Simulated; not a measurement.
# Se2LuK, r2SCAN: a self-consistent calculation at fixed positions

Program: an electronic-structure code (development build), plane waves with its own PAW datasets. The cell is a known structure type with other elements put in, then strained and with its atoms displaced. It was generated, and needn't be a real material.

## Input

Lengths are in Å, energies in eV and positions fractional. Keys for the starting density, mixing and convergence are left out.

```yaml
crystal:
  lattice:
    - [4.090947, 0.00417, -0.038537]
    - [-2.041862, 3.530292, 0.013676]
    - [-0.075865, -2.367223, 7.818946]
  atoms:
    - { symbol: Se, position: [0.236713, 0.464557, 0.68168] }
    - { symbol: Se, position: [0.778964, 0.557621, 0.295879] }
    - { symbol: Lu, position: [0.504792, 0.019657, 0.513473] }
    - { symbol: K, position: [0.909785, 0.89281, 0.989401] }
kpoints:
  mp_grid: { grid: [5, 5, 3], shift: [0.5, 0.5, 0.5] }
magnetization:
  spin_polarized: false
scf:
  occupations: { method: fermi_dirac }
  lower_state_search: "off"
hamiltonian:
  pseudopotentials: { kind: paw }
  xc: r2scan
basis:
  ecutwfc: 500
```

## Result

- Free energy: -27250.0192 eV per cell, -6812.5048 eV per atom (its zero depends on the PAW datasets)
- Energy extrapolated to zero smearing: -27250.0192 eV per cell
- Valence electrons: 66
- k-points at the start of the run: 38
- Spin: not polarised

Electrons near each atom are the smooth valence density's integral over a sphere (radii in Å: Se 1.40, Lu 1.40, K 1.40). The spheres may overlap, only waves up to 11 Å⁻¹ are summed, and the values aren't ionic charges.

| Atom | Electrons |
|---|---|
| Se 1 | 15.28 |
| Se 2 | 15.12 |
| Lu 3 | 22.82 |
| K 4 | 7.85 |

Long-wave Fourier components of the smooth valence density, as its integral over the cell times exp(-iG·r), in electrons:

| h k l | d, Å | Re | Im |
|---|---|---|---|
| 0 0 1 | 7.814 | -25.8 | 1.66 |
| 0 0 2 | 3.907 | 6.23 | -5.15 |
| 1 -1 0 | 3.505 | -8.96 | -2.25 |
| 0 1 -1 | 3.494 | -12.2 | 3.78 |
| 1 0 0 | 3.494 | -10.5 | 3.45 |
| 1 0 -1 | 3.408 | 0.28 | 6.47 |
| 0 1 0 | 3.379 | -0.07 | 2.81 |
| 1 -1 1 | 3.372 | 0.79 | -2.16 |
| 1 -1 -1 | 3.048 | 41.3 | 1.20 |
| 0 1 -2 | 3.030 | 41.3 | -0.81 |
| 1 0 1 | 3.008 | 40.5 | 1.45 |
| 1 0 -2 | 2.851 | -0.65 | -2.49 |
| 0 1 1 | 2.817 | 0.04 | 6.63 |
| 1 -1 2 | 2.804 | -0.79 | 3.14 |

This state isn't known to be the ground state.
